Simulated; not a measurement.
# Mn4Ge4Ho4, r2SCAN: a self-consistent calculation at fixed positions

Program: an electronic-structure code (development build), plane waves with its own PAW datasets. The cell is strained, with displaced atoms. It was generated, and needn't be a real material.

## Input

Lengths are in Å, energies in eV and positions fractional. Keys for the starting density, mixing and convergence are left out.

```yaml
crystal:
  lattice:
    - [6.983786, 0.132232, 0.151541]
    - [0.077214, 4.063007, -0.013308]
    - [0.175291, -0.026363, 7.933514]
  atoms:
    - { symbol: Mn, position: [0.131024, 0.252919, 0.073619] }
    - { symbol: Mn, position: [0.363448, 0.744457, 0.573683] }
    - { symbol: Mn, position: [0.630184, 0.261091, 0.431591] }
    - { symbol: Mn, position: [0.866452, 0.755706, 0.929456] }
    - { symbol: Ge, position: [0.259531, 0.25703, 0.375989] }
    - { symbol: Ge, position: [0.238347, 0.763424, 0.882163] }
    - { symbol: Ge, position: [0.757167, 0.235688, 0.112748] }
    - { symbol: Ge, position: [0.740641, 0.754057, 0.622433] }
    - { symbol: Ho, position: [0.039679, 0.252153, 0.685166] }
    - { symbol: Ho, position: [0.473787, 0.746633, 0.180617] }
    - { symbol: Ho, position: [0.531485, 0.245788, 0.815005] }
    - { symbol: Ho, position: [0.960921, 0.746672, 0.318775] }
kpoints:
  mp_grid: { grid: [3, 5, 3], shift: [0.0, 0.0, 0.0] }
magnetization:
  spin_polarized: false
scf:
  occupations: { method: fermi_dirac }
  lower_state_search: standard
hamiltonian:
  pseudopotentials: { kind: paw }
  xc: r2scan
basis:
  ecutwfc: 500
```

## Result

- Free energy: -78139.4958 eV per cell, -6511.6246 eV per atom (its zero depends on the PAW datasets)
- Energy extrapolated to zero smearing: -78138.5986 eV per cell
- Valence electrons: 200
- k-points at the start of the run: 23
- Spin: not polarised

Electrons near each atom are the smooth valence density's integral over a sphere (radii in Å: Mn 1.40, Ge 1.40, Ho 1.40). The spheres may overlap, only waves up to 11 Å⁻¹ are summed, and the values aren't ionic charges.

| Atom | Electrons |
|---|---|
| Mn 1 | 14.42 |
| Mn 2 | 14.38 |
| Mn 3 | 14.38 |
| Mn 4 | 14.45 |
| Ge 5 | 13.17 |
| Ge 6 | 13.20 |
| Ge 7 | 13.21 |
| Ge 8 | 13.18 |
| Ho 9 | 18.97 |
| Ho 10 | 18.94 |
| Ho 11 | 18.96 |
| Ho 12 | 18.97 |

Long-wave Fourier components of the smooth valence density, as the integral over the cell of the density times exp(-iG·r), in electrons:

| h k l | d, Å | Re | Im |
|---|---|---|---|
| 0 0 1 | 7.928 | 0.90 | 0.82 |
| 1 0 0 | 6.975 | -0.40 | 0.35 |
| 1 0 1 | 5.355 | 6.80 | 0.67 |
| 1 0 -1 | 5.126 | 4.49 | 0.66 |
| 0 1 0 | 4.061 | 0.23 | 0.03 |
| 0 0 2 | 3.964 | -9.21 | -0.76 |
| 0 1 -1 | 3.626 | -3.02 | -1.74 |
| 0 1 1 | 3.603 | 9.14 | 1.68 |
| 1 1 0 | 3.569 | -1.49 | 1.52 |
| 1 0 2 | 3.513 | 6.34 | 2.36 |
| 2 0 0 | 3.487 | 7.60 | -1.73 |
| 1 -1 0 | 3.453 | 2.41 | 0.66 |
| 1 0 -2 | 3.383 | -5.85 | 0.06 |
| 1 1 1 | 3.274 | 5.42 | -0.01 |

This state isn't known to be the ground state. Spin polarisation was switched off, and a magnetic state may lie much lower.
